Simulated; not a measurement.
# O6Au4, BLYP with spin-orbit coupling: a self-consistent calculation at fixed positions

Program: an electronic-structure code (development build), plane waves with its own PAW datasets. The cell is strained, with displaced atoms. It was generated, and needn't be a real material.

## Input

Lengths are in Å, energies in eV and positions fractional. Keys for the starting density, mixing and convergence are left out.

```yaml
crystal:
  lattice:
    - [0.037304, -0.018529, 3.799316]
    - [0.235109, -5.338715, 1.925053]
    - [6.459824, -0.254661, -1.837322]
  atoms:
    - { symbol: O, position: [0.798758, 0.013379, 0.016017] }
    - { symbol: O, position: [0.575868, 0.496486, 0.517465] }
    - { symbol: O, position: [0.950346, 0.545394, 0.164997] }
    - { symbol: O, position: [0.261513, 0.466479, 0.824344] }
    - { symbol: O, position: [0.504355, 0.053886, 0.33001] }
    - { symbol: O, position: [0.209341, 0.98312, 0.67017] }
    - { symbol: Au, position: [0.588712, 0.726046, 0.902881] }
    - { symbol: Au, position: [0.409288, 0.270402, 0.093947] }
    - { symbol: Au, position: [0.426349, 0.255837, 0.594568] }
    - { symbol: Au, position: [0.073452, 0.774107, 0.414407] }
kpoints:
  mp_grid: { grid: [5, 4, 3], shift: [0.0, 0.0, 0.0] }
magnetization:
  noncollinear: true
  spin_orbit: true
scf:
  occupations: { method: fermi_dirac }
hamiltonian:
  pseudopotentials: { kind: paw_fr }
  xc: blyp
basis:
  ecutwfc: 420
```

## Result

- Free energy: -56256.7501 eV per cell, -5625.6750 eV per atom (its zero depends on the PAW datasets)
- Energy extrapolated to zero smearing: -56256.7468 eV per cell
- Valence electrons: 112
- k-points at the start of the run: 31
- Spin: spinor wavefunctions, with every site's spin moment under 0.01 μB

Electrons near each atom are the smooth valence density's integral over a sphere (radii in Å: O 0.95, Au 1.40). The spheres may overlap, only waves up to 11 Å⁻¹ are summed, and the values aren't ionic charges.

| Atom | Electrons |
|---|---|
| O 1 | 5.64 |
| O 2 | 5.78 |
| O 3 | 5.66 |
| O 4 | 5.64 |
| O 5 | 5.67 |
| O 6 | 5.62 |
| Au 7 | 17.99 |
| Au 8 | 18.46 |
| Au 9 | 18.33 |
| Au 10 | 17.91 |

Long-wave Fourier components of the smooth valence density, as the integral over the cell of the density times exp(-iG·r), in electrons:

| h k l | d, Å | Re | Im |
|---|---|---|---|
| 0 0 1 | 6.462 | -0.63 | 1.30 |
| 0 1 0 | 5.316 | -2.60 | -1.58 |
| 0 1 1 | 4.279 | -4.58 | -2.71 |
| 0 1 -1 | 3.951 | -3.29 | 2.62 |
| 1 1 0 | 3.497 | -10.6 | 26.2 |
| 1 0 -1 | 3.447 | -11.1 | 24.6 |
| 1 0 0 | 3.431 | -23.6 | -12.5 |
| 1 1 -1 | 3.417 | -27.9 | -11.3 |
| 0 0 2 | 3.231 | 18.4 | -2.61 |
| 0 1 2 | 2.866 | -37.6 | 2.47 |
| 1 1 1 | 2.820 | -0.69 | -4.90 |
| 1 0 -2 | 2.761 | 0.68 | -4.36 |
| 1 0 1 | 2.735 | -4.72 | 0.51 |
| 1 1 -2 | 2.697 | -5.02 | 1.68 |

This state isn't known to be the ground state.
